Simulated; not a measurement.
# Ni2Te2, PBE +U: a self-consistent calculation at fixed positions

Program: an electronic-structure code (development build), plane waves with its own PAW datasets. The cell is a known structure type with other elements put in, at an estimated volume. It was generated, and needn't be a real material.

## Input

Lengths are in Å, energies in eV and positions fractional. Keys for the starting density, mixing and convergence are left out.

```yaml
crystal:
  lattice:
    - [5.71276115, 2.85638057, 2.85638057]
    - [2.85638057, 5.71276115, 2.85638057]
    - [2.85638057, 2.85638057, 5.71276115]
  atoms:
    - { symbol: Ni, position: [0.0, 0.0, 0.0], spin: 2.0 }
    - { symbol: Ni, position: [0.5, 0.5, 0.5], spin: 2.0 }
    - { symbol: Te, position: [0.25, 0.25, 0.25] }
    - { symbol: Te, position: [0.75, 0.75, 0.75] }
kpoints:
  mp_grid: { grid: [5, 5, 5], shift: [0.5, 0.5, 0.5] }
magnetization:
  spin_polarized: true
scf:
  occupations: { method: fermi_dirac, width: 0.0961 }
hamiltonian:
  pseudopotentials: { kind: paw }
  xc: pbe
  hubbard:
    projectors: all-electron-ortho-atomic
    sites: [{ species: Ni, l: d, u_eff: 5.73 }]
basis:
  ecutwfc: 420
```

## Result

- Free energy: -25635.3959 eV per cell, -6408.8490 eV per atom (its zero depends on the PAW datasets)
- Energy extrapolated to zero smearing: -25635.3611 eV per cell
- Valence electrons: 68
- k-points at the start of the run: 63 (the crystal's symmetry wasn't imposed)
- Spin: collinear
- Total spin moment of the cell: about 1.5 μB

Electrons near each atom are the smooth valence density's integral over a sphere (radii in Å: Ni 1.38, Te 1.40). The spheres may overlap, only waves up to 11 Å⁻¹ are summed, and the values aren't ionic charges. The spin moments are the program's own, from other spheres that don't overlap.

| Atom | Electrons | Spin moment, μB |
|---|---|---|
| Ni 1 | 17.21 | 0.94 |
| Ni 2 | 17.21 | 0.94 |
| Te 3 | 13.96 | -0.12 |
| Te 4 | 13.96 | -0.12 |

Long-wave Fourier components of the smooth valence density, as the integral over the cell of the density times exp(-iG·r), in electrons:

| h k l | d, Å | Re | Im |
|---|---|---|---|
| 0 1 1 | 3.298 | 8.12 | 0.00 |
| 1 0 1 | 3.298 | 8.13 | 0.00 |
| 1 1 0 | 3.298 | 8.13 | 0.00 |
| 2 2 2 | 3.298 | 8.10 | 0.00 |
| 1 1 2 | 2.856 | 44.3 | 0.00 |
| 1 2 1 | 2.856 | 44.3 | 0.00 |
| 2 1 1 | 2.856 | 44.4 | 0.00 |
| 1 0 -1 | 2.020 | 33.5 | 0.00 |
| 1 -1 0 | 2.020 | 33.5 | 0.00 |
| 0 1 -1 | 2.020 | 33.3 | 0.00 |
| 2 3 3 | 2.020 | 33.3 | 0.00 |
| 3 2 3 | 2.020 | 33.5 | 0.00 |
| 3 3 2 | 2.020 | 33.5 | 0.00 |
| 0 0 2 | 1.722 | 8.64 | 0.00 |

This state isn't known to be the ground state.
